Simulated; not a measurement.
# CdCa, a composed functional: a self-consistent calculation at fixed positions

Program: an electronic-structure code (development build), plane waves with its own PAW datasets. The cell is a known structure type with other elements put in, at an estimated volume. It was generated, and needn't be a real material.

## Input

Lengths are in Å, energies in eV and positions fractional. Keys for the starting density, mixing and convergence are left out.

```yaml
crystal:
  lattice:
    - [0.0, 2.923736, 2.923736]
    - [2.923736, 0.0, 2.923736]
    - [2.923736, 2.923736, 0.0]
  atoms:
    - { symbol: Cd, position: [0.0, 0.0, 0.0] }
    - { symbol: Ca, position: [0.5, 0.5, 0.5] }
kpoints:
  mp_grid: { grid: [5, 5, 5], shift: [0.0, 0.0, 0.0] }
magnetization:
  spin_polarized: false
scf:
  occupations: { method: fermi_dirac }
  lower_state_search: "off"
hamiltonian:
  pseudopotentials: { kind: paw }
  xc: { exchange: r2scan, correlation: pbe }
basis:
  ecutwfc: 500
```

## Result

- Free energy: -10089.0744 eV per cell, -5044.5372 eV per atom (its zero depends on the PAW datasets)
- Energy extrapolated to zero smearing: -10089.0536 eV per cell
- Valence electrons: 30
- k-points at the start of the run: 10
- Spin: not polarised

Electrons near each atom are the smooth valence density's integral over a sphere (radii in Å: Cd 1.40, Ca 1.40). The spheres may overlap, only waves up to 11 Å⁻¹ are summed, and the values aren't ionic charges.

| Atom | Electrons |
|---|---|
| Cd 1 | 18.90 |
| Ca 2 | 8.53 |

Long-wave Fourier components of the smooth valence density, as its integral over the cell times exp(-iG·r), in electrons:

| h k l | d, Å | Re | Im |
|---|---|---|---|
| 0 0 1 | 3.376 | 8.37 | 0.00 |
| 0 1 0 | 3.376 | 8.37 | 0.00 |
| 1 0 0 | 3.376 | 8.37 | 0.00 |
| 1 1 1 | 3.376 | 8.37 | 0.00 |
| 0 1 1 | 2.924 | 18.6 | 0.00 |
| 1 0 1 | 2.924 | 18.6 | 0.00 |
| 1 1 0 | 2.924 | 18.6 | 0.00 |
| 0 1 -1 | 2.067 | 13.4 | 0.00 |
| 1 0 -1 | 2.067 | 13.4 | 0.00 |
| 1 1 2 | 2.067 | 13.4 | 0.00 |
| 1 2 1 | 2.067 | 13.4 | 0.00 |
| 1 -1 0 | 2.067 | 13.4 | 0.00 |
| 2 1 1 | 2.067 | 13.4 | 0.00 |
| 1 1 -1 | 1.763 | 4.83 | 0.00 |

This state isn't known to be the ground state.
